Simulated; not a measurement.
# ScV2O8K3, PBE: a self-consistent calculation at fixed positions

Program: an electronic-structure code (development build), plane waves with its own PAW datasets. The cell is a slab in vacuum. It was generated, and needn't be a real material.

## Input

Lengths are in Å, energies in eV and positions fractional. Keys for the starting density, mixing and convergence are left out.

```yaml
crystal:
  lattice:
    - [5.886077, 0.0, 0.0]
    - [0.453346, 7.872073, 0.0]
    - [0.0, 0.0, 20.67431559]
  atoms:
    - { symbol: Sc, position: [0.778694, 0.497812, 0.49604871] }
    - { symbol: V, position: [0.265275, 0.748231, 0.41604306], spin: 2.0 }
    - { symbol: V, position: [0.279549, 0.258049, 0.58277736], spin: 2.0 }
    - { symbol: O, position: [0.259652, 0.963173, 0.41113816] }
    - { symbol: O, position: [0.265088, 0.030527, 0.58324242] }
    - { symbol: O, position: [0.777894, 0.649048, 0.58886184] }
    - { symbol: O, position: [0.997244, 0.669336, 0.45394033] }
    - { symbol: O, position: [0.510567, 0.663034, 0.45881345] }
    - { symbol: O, position: [0.008369, 0.328935, 0.53262405] }
    - { symbol: O, position: [0.507367, 0.329921, 0.5412674] }
    - { symbol: O, position: [0.769724, 0.333968, 0.41240343] }
    - { symbol: K, position: [0.257657, 0.320626, 0.41580259] }
    - { symbol: K, position: [0.283541, 0.677878, 0.57860079] }
    - { symbol: K, position: [0.76693, 0.995185, 0.49797668] }
kpoints:
  mp_grid: { grid: [3, 3, 1], shift: [0.5, 0.0, 0.0] }
magnetization:
  spin_polarized: true
scf:
  occupations: { method: fermi_dirac }
hamiltonian:
  pseudopotentials: { kind: paw }
  xc: pbe
efield:
  axis: 3
  dipole_correction: true
basis:
  ecutwfc: 420
```

## Result

- Free energy: -17117.9828 eV per cell, -1222.7131 eV per atom (its zero depends on the PAW datasets)
- Energy extrapolated to zero smearing: -17117.9066 eV per cell
- Valence electrons: 112
- k-points at the start of the run: 5
- Spin: collinear
- Total spin moment of the cell: about 0.0 μB

Electrons near each atom are the smooth valence density's integral over a sphere (radii in Å: Sc 1.40, V 1.40, O 0.95, K 1.40). The spheres may overlap, only waves up to 11 Å⁻¹ are summed, and the values aren't ionic charges. The spin moments are the program's own, from other spheres that don't overlap.

| Atom | Electrons | Spin moment, μB |
|---|---|---|
| Sc 1 | 9.86 | 0.02 |
| V 2 | 13.30 | 0.48 |
| V 3 | 13.10 | 0.51 |
| O 4 | 5.61 | -0.04 |
| O 5 | 5.53 | -0.05 |
| O 6 | 5.36 | -0.75 |
| O 7 | 5.60 | -0.05 |
| O 8 | 5.65 | -0.05 |
| O 9 | 5.61 | -0.09 |
| O 10 | 5.65 | -0.04 |
| O 11 | 5.39 | -0.65 |
| K 12 | 7.82 | 0.00 |
| K 13 | 7.83 | 0.00 |
| K 14 | 7.78 | 0.00 |

Long-wave Fourier components of the smooth valence density, as its integral over the cell times exp(-iG·r), in electrons:

| h k l | d, Å | Re | Im |
|---|---|---|---|
| 0 0 1 | 20.674 | -101 | -1.36 |
| 0 0 2 | 10.337 | 71.3 | 2.17 |
| 0 1 0 | 7.872 | -15.9 | -0.17 |
| 0 1 1 | 7.357 | 20.8 | 0.08 |
| 0 1 -1 | 7.357 | 9.30 | 0.37 |
| 0 0 3 | 6.891 | -32.9 | -2.12 |
| 0 1 2 | 6.263 | -23.8 | -0.29 |
| 0 1 -2 | 6.263 | -1.98 | -0.49 |
| 1 0 0 | 5.876 | -1.65 | -19.6 |
| 1 0 1 | 5.652 | 0.94 | 13.4 |
| 1 0 -1 | 5.652 | 1.31 | 16.4 |
| 0 1 3 | 5.185 | 24.8 | 0.87 |
| 0 1 -3 | 5.185 | -5.12 | 0.43 |
| 0 0 4 | 5.169 | -2.70 | 1.33 |

This state isn't known to be the ground state.
